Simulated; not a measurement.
# Br2Li2O4H8, PBE: a self-consistent calculation at fixed positions

Program: an electronic-structure code (development build), plane waves with its own PAW datasets. The cell is strained, with displaced atoms. It was generated, and needn't be a real material.

## Input

Lengths are in Å, energies in eV and positions fractional. Keys for the starting density, mixing and convergence are left out.

```yaml
crystal:
  lattice:
    - [5.440735, 0.060832, -0.022367]
    - [2.783036, 5.833498, 0.016621]
    - [0.917164, 2.743077, 5.795678]
  atoms:
    - { symbol: Br, position: [0.250797, 0.119024, 0.240743] }
    - { symbol: Br, position: [0.758226, 0.861404, 0.767275] }
    - { symbol: Li, position: [0.289499, 0.398765, 0.461257] }
    - { symbol: Li, position: [0.703482, 0.607392, 0.511899] }
    - { symbol: O, position: [0.995213, 0.705834, 0.30169] }
    - { symbol: O, position: [0.018101, 0.270983, 0.699588] }
    - { symbol: O, position: [0.610102, 0.492373, 0.279394] }
    - { symbol: O, position: [0.378929, 0.522111, 0.708163] }
    - { symbol: H, position: [0.977002, 0.872722, 0.318849] }
    - { symbol: H, position: [0.033557, 0.127545, 0.689302] }
    - { symbol: H, position: [0.802022, 0.379622, 0.307952] }
    - { symbol: H, position: [0.198078, 0.629523, 0.700973] }
    - { symbol: H, position: [0.587652, 0.619158, 0.140345] }
    - { symbol: H, position: [0.407427, 0.389146, 0.854197] }
    - { symbol: H, position: [0.979008, 0.773968, 0.125227] }
    - { symbol: H, position: [0.035007, 0.218742, 0.869229] }
kpoints:
  mp_grid: { grid: [4, 4, 3], shift: [0.5, 0.5, 0.0] }
magnetization:
  spin_polarized: false
scf:
  occupations: { method: fermi_dirac }
  lower_state_search: "off"
hamiltonian:
  pseudopotentials: { kind: paw }
  xc: pbe
basis:
  ecutwfc: 420
```

## Result

- Free energy: -8380.2561 eV per cell, -523.7660 eV per atom (its zero depends on the PAW datasets)
- Energy extrapolated to zero smearing: -8380.2561 eV per cell
- Valence electrons: 52
- k-points at the start of the run: 24
- Spin: not polarised

Electrons near each atom are the smooth valence density's integral over a sphere (radii in Å: Br 1.40, Li 1.40, O 0.95, H 0.66). The spheres may overlap, only waves up to 11 Å⁻¹ are summed, and the values aren't ionic charges.

| Atom | Electrons |
|---|---|
| Br 1 | 6.09 |
| Br 2 | 6.10 |
| Li 3 | 3.21 |
| Li 4 | 3.01 |
| O 5 | 5.89 |
| O 6 | 6.03 |
| O 7 | 6.10 |
| O 8 | 6.10 |
| H 9 | 0.77 |
| H 10 | 1.17 |
| H 11 | 1.07 |
| H 12 | 1.21 |
| H 13 | 1.29 |
| H 14 | 1.16 |
| H 15 | 0.90 |
| H 16 | 0.96 |

Long-wave Fourier components of the smooth valence density, as its integral over the cell times exp(-iG·r), in electrons:

| h k l | d, Å | Re | Im |
|---|---|---|---|
| 0 0 1 | 5.786 | -9.05 | -0.42 |
| 0 1 0 | 5.237 | -10.6 | 0.94 |
| 0 1 1 | 5.136 | 9.75 | 0.77 |
| 1 0 0 | 4.873 | 3.65 | -0.90 |
| 1 1 0 | 4.702 | -1.24 | -0.47 |
| 1 1 1 | 4.411 | -2.92 | 0.22 |
| 1 0 -1 | 3.857 | -1.13 | -0.02 |
| 1 0 1 | 3.611 | -0.05 | 1.18 |
| 0 1 -1 | 3.248 | 1.62 | -0.78 |
| 1 1 -1 | 3.182 | 0.88 | -0.27 |
| 1 2 1 | 3.178 | 3.10 | -0.70 |
| 0 1 2 | 3.177 | -0.64 | -0.31 |
| 1 -1 -1 | 3.034 | 17.4 | -0.96 |
| 1 -1 0 | 2.989 | 13.5 | 0.38 |

This state isn't known to be the ground state.
